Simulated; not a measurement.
# YO6MoBa2, r2SCAN: a self-consistent calculation at fixed positions

Program: an electronic-structure code (development build), plane waves with its own PAW datasets. The cell is a known structure type with other elements put in, at an estimated volume. It was generated, and needn't be a real material.

## Input

Lengths are in Å, energies in eV and positions fractional. Keys for the starting density, mixing and convergence are left out.

```yaml
crystal:
  lattice:
    - [0.0, 5.89198, 0.0]
    - [5.89198, 0.0, 0.0]
    - [2.94599, 2.94599, -4.180922]
  atoms:
    - { symbol: "Y", position: [0.5, 0.5, 0.0] }
    - { symbol: O, position: [0.232, 0.232, 0.536] }
    - { symbol: O, position: [0.768, 0.768, 0.464] }
    - { symbol: Mo, position: [0.0, 0.0, 0.0] }
    - { symbol: Ba, position: [0.75, 0.25, 0.5] }
    - { symbol: Ba, position: [0.25, 0.75, 0.5] }
    - { symbol: O, position: [0.2341, 0.2341, 0.0] }
    - { symbol: O, position: [0.2341, 0.7659, 0.0] }
    - { symbol: O, position: [0.7659, 0.7659, 0.0] }
    - { symbol: O, position: [0.7659, 0.2341, 0.0] }
kpoints:
  mp_grid: { grid: [4, 4, 4], shift: [0.0, 0.0, 0.5] }
magnetization:
  spin_polarized: false
scf:
  occupations: { method: fermi_dirac }
  lower_state_search: "off"
hamiltonian:
  pseudopotentials: { kind: paw }
  xc: r2scan
basis:
  ecutwfc: 500
```

## Result

- Free energy: -24182.8580 eV per cell, -2418.2858 eV per atom (its zero depends on the PAW datasets)
- Energy extrapolated to zero smearing: -24182.8011 eV per cell
- Valence electrons: 81
- k-points at the start of the run: 11
- Spin: not polarised

Electrons near each atom are the smooth valence density's integral over a sphere (radii in Å: Y 1.40, O 0.95, Mo 1.40, Ba 1.40). The spheres may overlap, only waves up to 11 Å⁻¹ are summed, and the values aren't ionic charges.

| Atom | Electrons |
|---|---|
| Y 1 | 9.20 |
| O 2 | 5.76 |
| O 3 | 5.76 |
| Mo 4 | 13.56 |
| Ba 5 | 7.37 |
| Ba 6 | 7.37 |
| O 7 | 5.76 |
| O 8 | 5.76 |
| O 9 | 5.76 |
| O 10 | 5.76 |

Long-wave Fourier components of the smooth valence density, as the integral over the cell of the density times exp(-iG·r), in electrons:

| h k l | d, Å | Re | Im |
|---|---|---|---|
| 0 1 0 | 4.816 | 6.16 | 0.00 |
| 0 1 1 | 4.816 | 6.16 | 0.00 |
| 1 0 0 | 4.816 | 6.16 | 0.00 |
| 1 0 1 | 4.816 | 6.16 | 0.00 |
| 0 0 1 | 4.181 | 16.9 | 0.00 |
| 1 1 1 | 4.166 | 16.8 | 0.00 |
| 1 -1 0 | 4.166 | 16.8 | 0.00 |
| 1 1 0 | 2.951 | 10.6 | 0.00 |
| 1 1 2 | 2.951 | 10.6 | 0.00 |
| 1 -1 1 | 2.951 | 10.6 | 0.00 |
| 1 -1 -1 | 2.951 | 10.6 | 0.00 |
| 0 2 1 | 2.946 | 10.5 | 0.00 |
| 2 0 1 | 2.946 | 10.5 | 0.00 |
| 0 1 2 | 2.520 | 0.82 | 0.00 |

This state isn't known to be the ground state.
